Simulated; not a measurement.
# F6CoRb2Ca, LDA: a self-consistent calculation at fixed positions

Program: an electronic-structure code (development build), plane waves with its own PAW datasets. The cell is a known structure type with other elements put in, at an estimated volume. It was generated, and needn't be a real material.

## Input

Lengths are in Å, energies in eV and positions fractional. Keys for the starting density, mixing and convergence are left out.

```yaml
crystal:
  lattice:
    - [0.0, 5.92139593, 0.0]
    - [5.92139593, 0.0, 0.0]
    - [2.96069846, 2.96069846, -4.33468265]
  atoms:
    - { symbol: F, position: [0.231, 0.231, 0.538] }
    - { symbol: F, position: [0.769, 0.769, 0.462] }
    - { symbol: Co, position: [0.0, 0.0, 0.0], spin: 3.0 }
    - { symbol: Rb, position: [0.75, 0.25, 0.5] }
    - { symbol: Rb, position: [0.25, 0.75, 0.5] }
    - { symbol: F, position: [0.221, 0.221, 0.0] }
    - { symbol: F, position: [0.221, 0.779, 0.0] }
    - { symbol: F, position: [0.779, 0.779, 0.0] }
    - { symbol: F, position: [0.779, 0.221, 0.0] }
    - { symbol: Ca, position: [0.5, 0.5, 0.0] }
kpoints:
  mp_grid: { grid: [4, 4, 4], shift: [0.0, 0.0, 0.5] }
magnetization:
  spin_polarized: true
scf:
  occupations: { method: fermi_dirac, width: 0.1118 }
hamiltonian:
  pseudopotentials: { kind: paw }
  xc: lda
basis:
  ecutwfc: 420
```

## Result

- Free energy: -17950.1031 eV per cell, -1795.0103 eV per atom (its zero depends on the PAW datasets)
- Energy extrapolated to zero smearing: -17950.0012 eV per cell
- Valence electrons: 87
- k-points at the start of the run: 32 (the crystal's symmetry wasn't imposed)
- Spin: collinear
- Total spin moment of the cell: about 3.0 μB

Electrons near each atom are the smooth valence density's integral over a sphere (radii in Å: F 0.96, Co 1.39, Rb 1.40, Ca 1.40). The spheres may overlap, only waves up to 11 Å⁻¹ are summed, and the values aren't ionic charges. The spin moments are the program's own, from other spheres that don't overlap.

| Atom | Electrons | Spin moment, μB |
|---|---|---|
| F 1 | 6.69 | 0.05 |
| F 2 | 6.69 | 0.05 |
| Co 3 | 17.74 | 2.40 |
| Rb 4 | 7.46 | 0.00 |
| Rb 5 | 7.46 | 0.00 |
| F 6 | 6.72 | 0.05 |
| F 7 | 6.72 | 0.05 |
| F 8 | 6.72 | 0.05 |
| F 9 | 6.72 | 0.05 |
| Ca 10 | 8.55 | 0.02 |

Long-wave Fourier components of the smooth valence density, as its integral over the cell times exp(-iG·r), in electrons:

| h k l | d, Å | Re | Im |
|---|---|---|---|
| 0 1 1 | 4.890 | 13.5 | 0.00 |
| 1 0 1 | 4.890 | 13.5 | 0.00 |
| 0 1 0 | 4.890 | 13.5 | 0.00 |
| 1 0 0 | 4.890 | 13.5 | 0.00 |
| 0 0 1 | 4.335 | 22.5 | 0.00 |
| 1 -1 0 | 4.187 | 22.9 | 0.00 |
| 1 1 1 | 4.187 | 22.9 | 0.00 |
| 1 1 2 | 3.011 | 16.5 | 0.00 |
| 1 -1 1 | 3.011 | 16.5 | 0.00 |
| 1 -1 -1 | 3.011 | 16.5 | 0.00 |
| 1 1 0 | 3.011 | 16.5 | 0.00 |
| 0 2 1 | 2.961 | 16.6 | 0.00 |
| 2 0 1 | 2.961 | 16.6 | 0.00 |
| 0 1 2 | 2.597 | 6.70 | 0.00 |

This state isn't known to be the ground state.
